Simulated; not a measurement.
# LuNi5, PBE: a self-consistent calculation at fixed positions

Program: an electronic-structure code (development build), plane waves with its own PAW datasets. The cell is strained, with displaced atoms. It was generated, and needn't be a real material.

## Input

Lengths are in Å, energies in eV and positions fractional. Keys for the starting density, mixing and convergence are left out.

```yaml
crystal:
  lattice:
    - [4.795986, -0.014103, 0.054886]
    - [-2.410206, 4.117033, -0.028136]
    - [0.045065, -0.000657, 3.918305]
  atoms:
    - { symbol: Lu, position: [0.000415, 0.981057, 0.0111] }
    - { symbol: Ni, position: [0.510993, 0.997697, 0.520804] }
    - { symbol: Ni, position: [0.473118, 0.473612, 0.506772] }
    - { symbol: Ni, position: [0.010638, 0.516059, 0.461296] }
    - { symbol: Ni, position: [0.313747, 0.662169, 0.040111] }
    - { symbol: Ni, position: [0.649012, 0.332185, 0.020808] }
kpoints:
  mp_grid: { grid: [4, 5, 5], shift: [0.0, 0.5, 0.0] }
magnetization:
  spin_polarized: false
scf:
  occupations: { method: fermi_dirac }
  lower_state_search: "off"
hamiltonian:
  pseudopotentials: { kind: paw }
  xc: pbe
basis:
  ecutwfc: 420
```

## Result

- Free energy: -43932.2713 eV per cell, -7322.0452 eV per atom (its zero depends on the PAW datasets)
- Energy extrapolated to zero smearing: -43932.1417 eV per cell
- Valence electrons: 115
- k-points at the start of the run: 51
- Spin: not polarised

Electrons near each atom are the smooth valence density's integral over a sphere (radii in Å: Lu 1.40, Ni 1.38). The spheres may overlap, only waves up to 11 Å⁻¹ are summed, and the values aren't ionic charges.

| Atom | Electrons |
|---|---|
| Lu 1 | 23.02 |
| Ni 2 | 17.97 |
| Ni 3 | 17.99 |
| Ni 4 | 18.21 |
| Ni 5 | 18.20 |
| Ni 6 | 18.00 |

Long-wave Fourier components of the smooth valence density, as its integral over the cell times exp(-iG·r), in electrons:

| h k l | d, Å | Re | Im |
|---|---|---|---|
| 1 -1 0 | 4.152 | -10.7 | -3.16 |
| 1 0 0 | 4.131 | -10.3 | -4.39 |
| 0 1 0 | 4.110 | -10.9 | 1.34 |
| 0 0 1 | 3.917 | 4.48 | -8.17 |
| 1 -1 1 | 2.878 | 17.2 | -0.77 |
| 1 0 1 | 2.871 | 15.3 | -3.43 |
| 0 1 -1 | 2.836 | 14.1 | -3.62 |
| 0 1 1 | 2.835 | 17.8 | 7.96 |
| 1 -1 -1 | 2.821 | 15.6 | -7.75 |
| 1 0 -1 | 2.815 | 18.9 | 5.19 |
| 2 -1 0 | 2.397 | 26.0 | -0.13 |
| 1 -2 0 | 2.385 | 26.1 | 3.16 |
| 1 1 0 | 2.373 | 25.6 | 11.4 |
| 2 -2 0 | 2.076 | 34.0 | -6.27 |

This state isn't known to be the ground state.
